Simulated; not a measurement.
# SnI3La, PBE: a self-consistent calculation at fixed positions

Program: an electronic-structure code (development build), plane waves with its own PAW datasets. The cell is a known structure type with other elements put in, then strained and with its atoms displaced. It was generated, and needn't be a real material.

## Input

Lengths are in Å, energies in eV and positions fractional. Keys for the starting density, mixing and convergence are left out.

```yaml
crystal:
  lattice:
    - [6.579722, 0.025992, -0.003287]
    - [0.025992, 6.521905, 0.050605]
    - [-0.003287, 0.050605, 6.531601]
  atoms:
    - { symbol: Sn, position: [0.521276, 0.488052, 0.45723] }
    - { symbol: I, position: [0.974588, 0.502117, 0.507964] }
    - { symbol: I, position: [0.491318, 0.98217, 0.411711] }
    - { symbol: I, position: [0.483514, 0.477181, 0.942554] }
    - { symbol: La, position: [0.014642, 0.005765, 0.000646] }
kpoints:
  mp_grid: { grid: [3, 3, 3], shift: [0.5, 0.0, 0.5] }
magnetization:
  spin_polarized: false
scf:
  occupations: { method: fermi_dirac }
  lower_state_search: "off"
hamiltonian:
  pseudopotentials: { kind: paw }
  xc: pbe
basis:
  ecutwfc: 420
```

## Result

- Free energy: -34813.5954 eV per cell, -6962.7191 eV per atom (its zero depends on the PAW datasets)
- Energy extrapolated to zero smearing: -34813.3633 eV per cell
- Valence electrons: 76
- k-points at the start of the run: 14
- Spin: not polarised

Electrons near each atom are the smooth valence density's integral over a sphere (radii in Å: Sn 1.40, I 1.40, La 1.40). The spheres may overlap, only waves up to 11 Å⁻¹ are summed, and the values aren't ionic charges.

| Atom | Electrons |
|---|---|
| Sn 1 | 11.98 |
| I 2 | 15.05 |
| I 3 | 15.03 |
| I 4 | 15.04 |
| La 5 | 8.12 |

Long-wave Fourier components of the smooth valence density, as its integral over the cell times exp(-iG·r), in electrons:

| h k l | d, Å | Re | Im |
|---|---|---|---|
| 1 0 0 | 6.580 | -19.0 | 0.84 |
| 0 0 1 | 6.531 | -17.2 | -5.12 |
| 0 1 0 | 6.521 | -18.9 | -1.49 |
| 0 1 1 | 4.651 | 7.70 | -12.4 |
| 1 1 0 | 4.650 | 3.74 | -2.38 |
| 1 0 -1 | 4.638 | 2.00 | -10.6 |
| 1 0 1 | 4.633 | 2.75 | 0.99 |
| 1 -1 0 | 4.613 | 3.82 | -4.65 |
| 0 1 -1 | 4.579 | 5.15 | 6.85 |
| 1 1 1 | 3.807 | 27.1 | 13.3 |
| 1 -1 -1 | 3.789 | 29.6 | -4.83 |
| 1 1 -1 | 3.770 | 31.2 | -1.17 |
| 1 -1 1 | 3.747 | 29.6 | 10.0 |
| 2 0 0 | 3.290 | 44.9 | 3.74 |

This state isn't known to be the ground state.
